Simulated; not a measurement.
# As2Eu2Au2P, r2SCAN: a self-consistent calculation at fixed positions

Program: an electronic-structure code (development build), plane waves with its own PAW datasets. The cell is a crystal's, with a point defect. It was generated, and needn't be a real material.

## Input

Lengths are in Å, energies in eV and positions fractional. Keys for the starting density, mixing and convergence are left out.

```yaml
crystal:
  lattice:
    - [4.73706, -0.086978, 0.056565]
    - [-2.443855, 3.956559, -0.13889]
    - [0.108305, -0.244539, 8.936916]
  atoms:
    - { symbol: As, position: [0.331832, 0.668741, 0.25333] }
    - { symbol: As, position: [0.682328, 0.358032, 0.749649] }
    - { symbol: Eu, position: [0.001925, 0.991404, 0.995486] }
    - { symbol: Eu, position: [0.996418, 0.978335, 0.494541] }
    - { symbol: Au, position: [0.319306, 0.666284, 0.743891] }
    - { symbol: Au, position: [0.660125, 0.3008, 0.247027] }
    - { symbol: P, position: [0.451143, 0.912718, 0.091] }
kpoints:
  mp_grid: { grid: [5, 5, 2], shift: [0.5, 0.0, 0.0] }
magnetization:
  spin_polarized: false
scf:
  occupations: { method: fermi_dirac, width: 0.0213 }
  lower_state_search: standard
hamiltonian:
  pseudopotentials: { kind: paw }
  xc: r2scan
basis:
  ecutwfc: 500
```

## Result

- Free energy: -54360.4878 eV per cell, -7765.7840 eV per atom (its zero depends on the PAW datasets)
- Energy extrapolated to zero smearing: -54360.4721 eV per cell
- Valence electrons: 107
- k-points at the start of the run: 26
- Spin: not polarised

Electrons near each atom are the smooth valence density's integral over a sphere (radii in Å: As 1.40, Eu 1.40, Au 1.40, P 1.39). The spheres may overlap, only waves up to 11 Å⁻¹ are summed, and the values aren't ionic charges.

| Atom | Electrons |
|---|---|
| As 1 | 14.89 |
| As 2 | 14.03 |
| Eu 3 | 14.86 |
| Eu 4 | 14.60 |
| Au 5 | 17.86 |
| Au 6 | 18.34 |
| P 7 | 6.84 |

Long-wave Fourier components of the smooth valence density, as its integral over the cell times exp(-iG·r), in electrons:

| h k l | d, Å | Re | Im |
|---|---|---|---|
| 0 0 1 | 8.925 | 3.12 | -2.46 |
| 0 0 2 | 4.462 | -28.2 | -2.64 |
| 1 -1 0 | 4.116 | -8.09 | -1.31 |
| 1 0 0 | 3.984 | -3.52 | -1.12 |
| 0 1 0 | 3.907 | 1.03 | 3.67 |
| 1 -1 1 | 3.808 | -3.63 | 3.23 |
| 1 -1 -1 | 3.671 | -0.16 | -2.63 |
| 0 1 -1 | 3.653 | 7.63 | 4.82 |
| 1 0 -1 | 3.651 | -5.11 | -3.85 |
| 1 0 1 | 3.626 | 1.44 | 3.46 |
| 0 1 1 | 3.509 | -2.74 | -5.87 |
| 1 -1 2 | 3.101 | 43.8 | 1.80 |
| 0 1 -2 | 3.023 | 40.3 | 2.26 |
| 1 0 -2 | 2.986 | 39.1 | -2.96 |

This state isn't known to be the ground state.
